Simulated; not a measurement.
# Rb2Co2Cl6, PBE +U: a self-consistent calculation at fixed positions

Program: an electronic-structure code (development build), plane waves with its own PAW datasets. The cell is a known structure type with other elements put in, then strained and with its atoms displaced. It was generated, and needn't be a real material.

## Input

Lengths are in Å, energies in eV and positions fractional. Keys for the starting density, mixing and convergence are left out.

```yaml
crystal:
  lattice:
    - [7.349886, -0.160698, 0.054066]
    - [-3.814112, 6.201137, 0.04465]
    - [0.04528, 0.069321, 5.912587]
  atoms:
    - { symbol: Rb, position: [0.345996, 0.672185, 0.738592], spin: 0.0 }
    - { symbol: Rb, position: [0.656817, 0.315438, 0.264591], spin: 0.0 }
    - { symbol: Co, position: [0.980239, 0.98103, 0.99724], spin: 3.0 }
    - { symbol: Co, position: [0.994863, 0.000493, 0.506604], spin: -3.0 }
    - { symbol: Cl, position: [0.150914, 0.840953, 0.255355], spin: 0.0 }
    - { symbol: Cl, position: [0.305835, 0.148636, 0.758148], spin: 0.0 }
    - { symbol: Cl, position: [0.172961, 0.322727, 0.265221], spin: 0.0 }
    - { symbol: Cl, position: [0.855253, 0.151834, 0.757838], spin: 0.0 }
    - { symbol: Cl, position: [0.692597, 0.840037, 0.251328], spin: 0.0 }
    - { symbol: Cl, position: [0.854847, 0.696386, 0.751504], spin: 0.0 }
kpoints:
  mp_grid: { grid: [3, 3, 3], shift: [0.0, 0.0, 0.0] }
magnetization:
  spin_polarized: true
scf:
  occupations: { method: fermi_dirac }
hamiltonian:
  pseudopotentials: { kind: paw }
  xc: pbe
  hubbard:
    projectors: all-electron-ortho-atomic
    sites: [{ species: Co, l: d, u_eff: 1.06 }]
    double_counting: amf
basis:
  ecutwfc: 420
```

## Result

- Free energy: -23276.2881 eV per cell, -2327.6288 eV per atom (its zero depends on the PAW datasets)
- Energy extrapolated to zero smearing: -23276.2861 eV per cell
- Valence electrons: 94
- k-points at the start of the run: 14
- Spin: collinear
- Total spin moment of the cell: about 0.0 μB

Electrons near each atom are the smooth valence density's integral over a sphere (radii in Å: Rb 1.40, Co 1.39, Cl 1.28). The spheres may overlap, only waves up to 11 Å⁻¹ are summed, and the values aren't ionic charges. The spin moments are the program's own, from other spheres that don't overlap.

| Atom | Electrons | Spin moment, μB |
|---|---|---|
| Rb 1 | 7.43 | 0.00 |
| Rb 2 | 7.44 | 0.00 |
| Co 3 | 16.32 | 2.44 |
| Co 4 | 16.28 | -2.46 |
| Cl 5 | 6.23 | 0.00 |
| Cl 6 | 6.25 | 0.00 |
| Cl 7 | 6.23 | -0.02 |
| Cl 8 | 6.27 | 0.00 |
| Cl 9 | 6.28 | 0.01 |
| Cl 10 | 6.30 | 0.01 |

Long-wave Fourier components of the smooth valence density, as the integral over the cell of the density times exp(-iG·r), in electrons:

| h k l | d, Å | Re | Im |
|---|---|---|---|
| 1 -1 0 | 6.424 | 33.8 | 0.72 |
| 1 0 0 | 6.175 | 32.4 | 1.66 |
| 0 1 0 | 6.115 | 33.5 | 2.20 |
| 0 0 1 | 5.911 | -1.30 | 0.89 |
| 1 -1 1 | 4.353 | -2.74 | 0.63 |
| 1 -1 -1 | 4.347 | 3.45 | -1.93 |
| 1 0 1 | 4.325 | 2.80 | 3.41 |
| 0 1 1 | 4.302 | -2.40 | 3.24 |
| 1 0 -1 | 4.217 | -2.32 | 0.07 |
| 0 1 -1 | 4.200 | 3.76 | 0.28 |
| 2 -1 0 | 3.672 | 28.9 | 1.84 |
| 1 -2 0 | 3.634 | 28.6 | -2.22 |
| 1 1 0 | 3.498 | 27.9 | 4.86 |
| 2 -2 0 | 3.212 | 9.80 | 2.29 |

This state isn't known to be the ground state.
